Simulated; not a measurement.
# Pd, r2SCAN with spin-orbit coupling: a self-consistent calculation at fixed positions

Program: an electronic-structure code (development build), plane waves with its own PAW datasets. The cell is a known structure type with other elements put in, at an estimated volume. It was generated, and needn't be a real material.

## Input

Lengths are in Å, energies in eV and positions fractional. Keys for the starting density, mixing and convergence are left out.

```yaml
crystal:
  lattice:
    - [0.0, 1.954752, 1.954752]
    - [1.954752, 0.0, 1.954752]
    - [1.954752, 1.954752, 0.0]
  atoms:
    - { symbol: Pd, position: [0.0, 0.0, 0.0], spin: 1, spin_axis: [0.62253, 0.718, 0.31133] }
kpoints:
  mp_grid: { grid: [8, 8, 8], shift: [0.0, 0.0, 0.0] }
magnetization:
  noncollinear: true
  spin_orbit: true
scf:
  occupations: { method: gaussian, width: 0.0152 }
hamiltonian:
  pseudopotentials: { kind: paw_fr }
  xc: r2scan
basis:
  ecutwfc: 500
```

## Result

- Free energy: -6978.4572 eV per cell, -6978.4572 eV per atom (its zero depends on the PAW datasets)
- Energy extrapolated to zero smearing: -6978.4571 eV per cell
- Valence electrons: 18
- k-points at the start of the run: 260
- Spin: spinor wavefunctions
- Total spin moment of the cell: about (0.2, 0.2, 0.1) μB

Electrons near each atom are the smooth valence density's integral over a sphere (radii in Å: Pd 1.40). The spheres may overlap, only waves up to 11 Å⁻¹ are summed, and the values aren't ionic charges. The spin moments are the program's own, under a smooth weight round each atom that overlaps its neighbours', so an atom can show some of a neighbour's spin and they needn't add up to the total.

| Atom | Electrons | Spin moment (x, y, z), μB |
|---|---|---|
| Pd 1 | 17.36 | 0.18, 0.21, 0.09 |

Long-wave Fourier components of the smooth valence density, as its integral over the cell times exp(-iG·r), in electrons:

| h k l | d, Å | Re | Im |
|---|---|---|---|
| 0 0 1 | 2.257 | 8.74 | 0.00 |
| 0 1 0 | 2.257 | 8.74 | 0.00 |
| 1 0 0 | 2.257 | 8.74 | 0.00 |
| 1 1 1 | 2.257 | 8.74 | 0.00 |
| 0 1 1 | 1.955 | 7.16 | 0.00 |
| 1 0 1 | 1.955 | 7.16 | 0.00 |
| 1 1 0 | 1.955 | 7.16 | 0.00 |
| 0 1 -1 | 1.382 | 3.38 | 0.00 |
| 1 0 -1 | 1.382 | 3.38 | 0.00 |
| 1 1 2 | 1.382 | 3.38 | 0.00 |
| 1 2 1 | 1.382 | 3.38 | 0.00 |
| 1 -1 0 | 1.382 | 3.38 | 0.00 |
| 2 1 1 | 1.382 | 3.38 | 0.00 |
| 0 1 2 | 1.179 | 1.89 | 0.00 |

This state isn't known to be the ground state.
